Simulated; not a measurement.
# PdCoH2, a composed functional: a self-consistent calculation at fixed positions

Program: an electronic-structure code (development build), plane waves with its own PAW datasets. The cell is a known structure type with other elements put in, at an estimated volume. It was generated, and needn't be a real material.

## Input

Lengths are in Å, energies in eV and positions fractional. Keys for the starting density, mixing and convergence are left out.

```yaml
crystal:
  lattice:
    - [1.400353, 2.425481, 0.0]
    - [-1.400353, 2.425481, 0.0]
    - [0.0, -1.616987, 5.867209]
  atoms:
    - { symbol: Pd, position: [0.0, 0.0, 0.0] }
    - { symbol: Co, position: [0.5, 0.5, 0.5] }
    - { symbol: H, position: [0.11215, 0.11215, 0.33645] }
    - { symbol: H, position: [0.88785, 0.88785, 0.66355] }
kpoints:
  mp_grid: { grid: [5, 5, 2], shift: [0, 0, 0] }
magnetization:
  spin_polarized: false
scf:
  occupations: { method: fermi_dirac, width: 0.0176 }
hamiltonian:
  pseudopotentials: { kind: paw }
  xc:
    exchange: pbe
    correlation: pbe
    exx: { coeff: 0.485, omega: 0.141 }
basis:
  ecutwfc: 420
```

## Result

The hybrid ran on the mesh above. Its free energy and density were then corrected to a 7×7×3 mesh, by adding the change that a PBE run showed between the two meshes.

- Free energy: -12131.0160 eV per cell, -3032.7540 eV per atom (its zero depends on the PAW datasets)
- Valence electrons: 37
- k-points at the start of the run: 18
- Spin: not polarised

Electrons near each atom are the smooth valence density's integral over a sphere (radii in Å: Pd 1.40, Co 1.39, H 0.66). The spheres may overlap, only waves up to 11 Å⁻¹ are summed, and the values aren't ionic charges.

| Atom | Electrons |
|---|---|
| Pd 1 | 17.26 |
| Co 2 | 16.42 |
| H 3 | 0.65 |
| H 4 | 0.65 |

Long-wave Fourier components of the smooth valence density, as its integral over the cell times exp(-iG·r), in electrons:

| h k l | d, Å | Re | Im |
|---|---|---|---|
| 0 0 1 | 5.867 | -0.43 | 0.00 |
| 0 0 2 | 2.934 | 23.4 | 0.00 |
| 1 0 0 | 2.403 | -0.78 | 0.00 |
| 0 1 0 | 2.403 | -0.78 | 0.00 |
| 1 1 -1 | 2.403 | -0.69 | 0.00 |
| 1 0 -1 | 2.338 | 20.2 | 0.00 |
| 1 1 0 | 2.338 | 20.1 | 0.00 |
| 0 1 -1 | 2.338 | 20.2 | 0.00 |
| 1 0 1 | 2.124 | 17.4 | 0.00 |
| 1 1 -2 | 2.124 | 17.5 | 0.00 |
| 0 1 1 | 2.124 | 17.4 | 0.00 |
| 1 0 -2 | 1.997 | -3.00 | 0.00 |
| 1 1 1 | 1.997 | -2.67 | 0.00 |
| 0 1 -2 | 1.997 | -3.00 | 0.00 |

A later search on this cell and these settings reached a state 13 meV per atom lower, so the state above isn't the ground state.
